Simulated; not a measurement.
# Te4Au2Cl2, r2SCAN: a self-consistent calculation at fixed positions

Program: an electronic-structure code (development build), plane waves with its own PAW datasets. The cell matches entry 1510090 of the Crystallography Open Database, at 1.033 times its volume per atom.

## Input

Lengths are in Å, energies in eV and positions fractional. Keys for the starting density, mixing and convergence are left out.

```yaml
crystal:
  lattice:
    - [4.063241, 0.0, 0.0]
    - [2.03162, -5.997323, 0.0]
    - [0.0, 0.0, -8.867366]
  atoms:
    - { symbol: Te, position: [0.61077, 0.77846, 0.94839] }
    - { symbol: Te, position: [0.38923, 0.22154, 0.44839] }
    - { symbol: Te, position: [0.38923, 0.22154, 0.05161] }
    - { symbol: Te, position: [0.61077, 0.77846, 0.55161] }
    - { symbol: Au, position: [0.08659, 0.82682, 0.75] }
    - { symbol: Au, position: [0.91341, 0.17318, 0.25] }
    - { symbol: Cl, position: [0.8391, 0.3218, 0.75] }
    - { symbol: Cl, position: [0.1609, 0.6782, 0.25] }
kpoints:
  mp_grid: { grid: [5, 3, 2], shift: [0.0, 0.5, 0.0] }
magnetization:
  spin_polarized: false
scf:
  occupations: { method: fermi_dirac }
  lower_state_search: "off"
hamiltonian:
  pseudopotentials: { kind: paw }
  xc: r2scan
basis:
  ecutwfc: 500
```

## Result

- Free energy: -56475.9406 eV per cell, -7059.4926 eV per atom (its zero depends on the PAW datasets)
- Energy extrapolated to zero smearing: -56475.9134 eV per cell
- Valence electrons: 116
- k-points at the start of the run: 16
- Spin: not polarised

Electrons near each atom are the smooth valence density's integral over a sphere (radii in Å: Te 1.40, Au 1.40, Cl 1.28). The spheres may overlap, only waves up to 11 Å⁻¹ are summed, and the values aren't ionic charges.

| Atom | Electrons |
|---|---|
| Te 1 | 14.01 |
| Te 2 | 14.01 |
| Te 3 | 14.01 |
| Te 4 | 14.01 |
| Au 5 | 17.90 |
| Au 6 | 17.90 |
| Cl 7 | 6.16 |
| Cl 8 | 6.16 |

Long-wave Fourier components of the smooth valence density, as its integral over the cell times exp(-iG·r), in electrons:

| h k l | d, Å | Re | Im |
|---|---|---|---|
| 0 1 0 | 5.997 | 19.9 | 0.00 |
| 0 1 1 | 4.968 | -33.7 | 0.00 |
| 0 1 -1 | 4.968 | 33.7 | 0.00 |
| 0 0 2 | 4.434 | -2.02 | 0.00 |
| 1 1 0 | 3.848 | -5.44 | 0.00 |
| 1 0 0 | 3.848 | -5.44 | 0.00 |
| 0 1 2 | 3.565 | -2.52 | 0.00 |
| 0 1 -2 | 3.565 | -2.52 | 0.00 |
| 1 1 1 | 3.530 | 2.08 | 0.00 |
| 1 1 -1 | 3.530 | -2.08 | 0.00 |
| 1 0 1 | 3.530 | -2.08 | 0.00 |
| 1 0 -1 | 3.530 | 2.08 | 0.00 |
| 0 2 0 | 2.999 | -52.7 | 0.00 |
| 1 0 2 | 2.906 | -45.2 | 0.00 |

This state isn't known to be the ground state.
